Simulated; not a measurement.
# CaMg2As2, PBE with spin-orbit coupling: a self-consistent calculation at fixed positions

Program: an electronic-structure code (development build), plane waves with its own PAW datasets. The cell is strained, with displaced atoms. It was generated, and needn't be a real material.

## Input

Lengths are in Å, energies in eV and positions fractional. Keys for the starting density, mixing and convergence are left out.

```yaml
crystal:
  lattice:
    - [2.253871, 3.898446, -0.001127]
    - [-2.250531, 3.896518, -0.001293]
    - [0.000273, -0.002295, 7.375154]
  atoms:
    - { symbol: Ca, position: [0.000535, 0.021955, 0.99958] }
    - { symbol: Mg, position: [0.3805, 0.304097, 0.633265] }
    - { symbol: Mg, position: [0.660634, 0.662135, 0.374506] }
    - { symbol: As, position: [0.297428, 0.360099, 0.242962] }
    - { symbol: As, position: [0.66316, 0.687889, 0.72538] }
kpoints:
  mp_grid: { grid: [5, 5, 3], shift: [0.0, 0.0, 0.0] }
magnetization:
  noncollinear: true
  spin_orbit: true
scf:
  occupations: { method: cold, width: 0.0317 }
hamiltonian:
  pseudopotentials: { kind: paw_fr }
  xc: pbe
basis:
  ecutwfc: 420
```

## Result

- Free energy: -15381.4595 eV per cell, -3076.2919 eV per atom (its zero depends on the PAW datasets)
- Energy extrapolated to zero smearing: -15381.4595 eV per cell
- Valence electrons: 60
- k-points at the start of the run: 38
- Spin: spinor wavefunctions, with every site's spin moment under 0.01 μB

Electrons near each atom are the smooth valence density's integral over a sphere (radii in Å: Ca 1.40, Mg 1.40, As 1.40). The spheres may overlap, only waves up to 11 Å⁻¹ are summed, and the values aren't ionic charges.

| Atom | Electrons |
|---|---|
| Ca 1 | 8.33 |
| Mg 2 | 8.93 |
| Mg 3 | 8.93 |
| As 4 | 14.08 |
| As 5 | 14.17 |

Long-wave Fourier components of the smooth valence density, as the integral over the cell of the density times exp(-iG·r), in electrons:

| h k l | d, Å | Re | Im |
|---|---|---|---|
| 0 0 1 | 7.375 | -5.44 | 0.15 |
| 1 0 0 | 3.901 | -12.8 | 0.05 |
| 0 1 0 | 3.899 | -12.1 | 0.23 |
| 1 1 0 | 3.897 | -13.4 | -0.45 |
| 0 0 2 | 3.688 | -16.7 | -4.45 |
| 1 0 -1 | 3.449 | 25.0 | 0.67 |
| 1 0 1 | 3.448 | 1.82 | -6.67 |
| 0 1 -1 | 3.447 | 19.7 | -6.43 |
| 1 1 -1 | 3.447 | 3.04 | 1.34 |
| 0 1 1 | 3.446 | 2.06 | 1.24 |
| 1 1 1 | 3.445 | 19.4 | 0.77 |
| 1 0 -2 | 2.680 | 21.5 | -1.38 |
| 1 0 2 | 2.680 | 4.28 | 4.77 |
| 0 1 -2 | 2.679 | 24.5 | -1.43 |

This state isn't known to be the ground state.
